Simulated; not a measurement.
# Ti2S2, r2SCAN: a self-consistent calculation at fixed positions

Program: an electronic-structure code (development build), plane waves with its own PAW datasets. The cell is strained, with displaced atoms. It was generated, and needn't be a real material.

## Input

Lengths are in Å, energies in eV and positions fractional. Keys for the starting density, mixing and convergence are left out.

```yaml
crystal:
  lattice:
    - [3.439036, -0.036883, -0.046906]
    - [-1.75146, 2.867943, 0.048938]
    - [-0.091823, 0.057607, 6.555416]
  atoms:
    - { symbol: Ti, position: [0.351035, 0.645147, 0.243552] }
    - { symbol: Ti, position: [0.747279, 0.329619, 0.774427] }
    - { symbol: S, position: [0.031416, 0.977465, 0.995429] }
    - { symbol: S, position: [0.955465, 0.93012, 0.467222] }
kpoints:
  mp_grid: { grid: [6, 6, 3], shift: [0.0, 0.5, 0.5] }
magnetization:
  spin_polarized: false
scf:
  occupations: { method: fermi_dirac }
hamiltonian:
  pseudopotentials: { kind: paw }
  xc: r2scan
basis:
  ecutwfc: 500
```

## Result

- Free energy: -6825.4042 eV per cell, -1706.3511 eV per atom (its zero depends on the PAW datasets)
- Energy extrapolated to zero smearing: -6825.3556 eV per cell
- Valence electrons: 36
- k-points at the start of the run: 54
- Spin: not polarised

Electrons near each atom are the smooth valence density's integral over a sphere (radii in Å: Ti 1.40, S 1.32). The spheres may overlap, only waves up to 11 Å⁻¹ are summed, and the values aren't ionic charges.

| Atom | Electrons |
|---|---|
| Ti 1 | 11.07 |
| Ti 2 | 10.90 |
| S 3 | 5.71 |
| S 4 | 5.58 |

Long-wave Fourier components of the smooth valence density, as the integral over the cell of the density times exp(-iG·r), in electrons:

| h k l | d, Å | Re | Im |
|---|---|---|---|
| 0 0 1 | 6.553 | 2.13 | -1.02 |
| 0 0 2 | 3.276 | -9.44 | 3.25 |
| 1 -1 0 | 2.972 | -3.22 | 2.16 |
| 1 0 0 | 2.916 | 0.55 | 1.61 |
| 0 1 0 | 2.849 | -3.08 | 0.83 |
| 1 -1 -1 | 2.740 | -10.7 | 3.64 |
| 1 0 -1 | 2.678 | 11.6 | -3.65 |
| 1 -1 1 | 2.674 | 8.41 | -4.88 |
| 1 0 1 | 2.650 | -11.6 | 3.27 |
| 0 1 1 | 2.629 | 10.4 | -0.72 |
| 0 1 -1 | 2.596 | -11.1 | -1.80 |
| 1 -1 -2 | 2.238 | 7.13 | -2.60 |
| 1 0 -2 | 2.194 | 7.69 | -1.48 |
| 0 0 3 | 2.184 | -2.89 | -0.11 |

This state isn't known to be the ground state.
